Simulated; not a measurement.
# Ni12Zr4, PBE: a self-consistent calculation at fixed positions

Program: an electronic-structure code (development build), plane waves with its own PAW datasets. The cell is disordered. It was generated, and needn't be a real material.

## Input

Lengths are in Å, energies in eV and positions fractional. Keys for the starting density, mixing and convergence are left out.

```yaml
crystal:
  lattice:
    - [5.599906, 1.324113, 0.700154]
    - [0.493009, 5.790598, 0.621556]
    - [-0.570474, -0.21468, 7.172966]
  atoms:
    - { symbol: Ni, position: [0.543566, 0.445904, 0.954921] }
    - { symbol: Ni, position: [0.643416, 8.0e-05, 0.99164] }
    - { symbol: Ni, position: [0.255773, 0.5873, 0.362443] }
    - { symbol: Ni, position: [0.19114, 0.440291, 0.099113] }
    - { symbol: Ni, position: [0.340474, 0.148673, 0.338666] }
    - { symbol: Ni, position: [0.127087, 0.934445, 0.49752] }
    - { symbol: Ni, position: [0.924404, 0.708683, 0.795644] }
    - { symbol: Ni, position: [0.77839, 0.782417, 0.5001] }
    - { symbol: Ni, position: [0.977995, 0.398412, 0.434494] }
    - { symbol: Ni, position: [0.315595, 0.78616, 0.092084] }
    - { symbol: Ni, position: [0.123925, 0.145543, 0.950234] }
    - { symbol: Ni, position: [0.631708, 0.604391, 0.281194] }
    - { symbol: Zr, position: [0.778073, 0.141251, 0.276647] }
    - { symbol: Zr, position: [0.292418, 0.362501, 0.6837] }
    - { symbol: Zr, position: [0.441801, 0.841243, 0.748574] }
    - { symbol: Zr, position: [0.805696, 0.191978, 0.70489] }
kpoints:
  mp_grid: { grid: [4, 3, 3], shift: [0.5, 0.5, 0.0] }
magnetization:
  spin_polarized: false
scf:
  occupations: { method: fermi_dirac }
  lower_state_search: "off"
hamiltonian:
  pseudopotentials: { kind: paw }
  xc: pbe
basis:
  ecutwfc: 420
```

## Result

- Free energy: -86809.1165 eV per cell, -5425.5698 eV per atom (its zero depends on the PAW datasets)
- Energy extrapolated to zero smearing: -86808.8384 eV per cell
- Valence electrons: 264
- k-points at the start of the run: 18
- Spin: not polarised

Electrons near each atom are the smooth valence density's integral over a sphere (radii in Å: Ni 1.38, Zr 1.40). The spheres may overlap, only waves up to 11 Å⁻¹ are summed, and the values aren't ionic charges.

| Atom | Electrons |
|---|---|
| Ni 1 | 17.94 |
| Ni 2 | 17.76 |
| Ni 3 | 18.16 |
| Ni 4 | 17.85 |
| Ni 5 | 17.85 |
| Ni 6 | 18.09 |
| Ni 7 | 17.65 |
| Ni 8 | 17.99 |
| Ni 9 | 18.29 |
| Ni 10 | 18.02 |
| Ni 11 | 17.89 |
| Ni 12 | 17.86 |
| Zr 13 | 10.21 |
| Zr 14 | 10.32 |
| Zr 15 | 10.33 |
| Zr 16 | 10.33 |

Long-wave Fourier components of the smooth valence density, as its integral over the cell times exp(-iG·r), in electrons:

| h k l | d, Å | Re | Im |
|---|---|---|---|
| 0 0 1 | 7.180 | 0.50 | -23.5 |
| 0 1 0 | 5.526 | -8.60 | 10.2 |
| 1 0 0 | 5.490 | 3.32 | -22.9 |
| 1 1 0 | 4.720 | -12.1 | -0.10 |
| 0 1 1 | 4.515 | -1.95 | 6.81 |
| 1 0 1 | 4.394 | -53.3 | 7.80 |
| 1 0 -1 | 4.329 | -9.44 | -22.8 |
| 0 1 -1 | 4.255 | 4.14 | -30.9 |
| 1 1 1 | 4.068 | 2.53 | 2.27 |
| 1 1 -1 | 3.830 | 23.6 | 7.79 |
| 0 0 2 | 3.590 | 29.6 | 36.4 |
| 1 -1 0 | 3.391 | 16.4 | 14.7 |
| 1 -1 -1 | 3.100 | -20.3 | 8.16 |
| 0 1 2 | 3.098 | 29.8 | -9.80 |

This state isn't known to be the ground state.
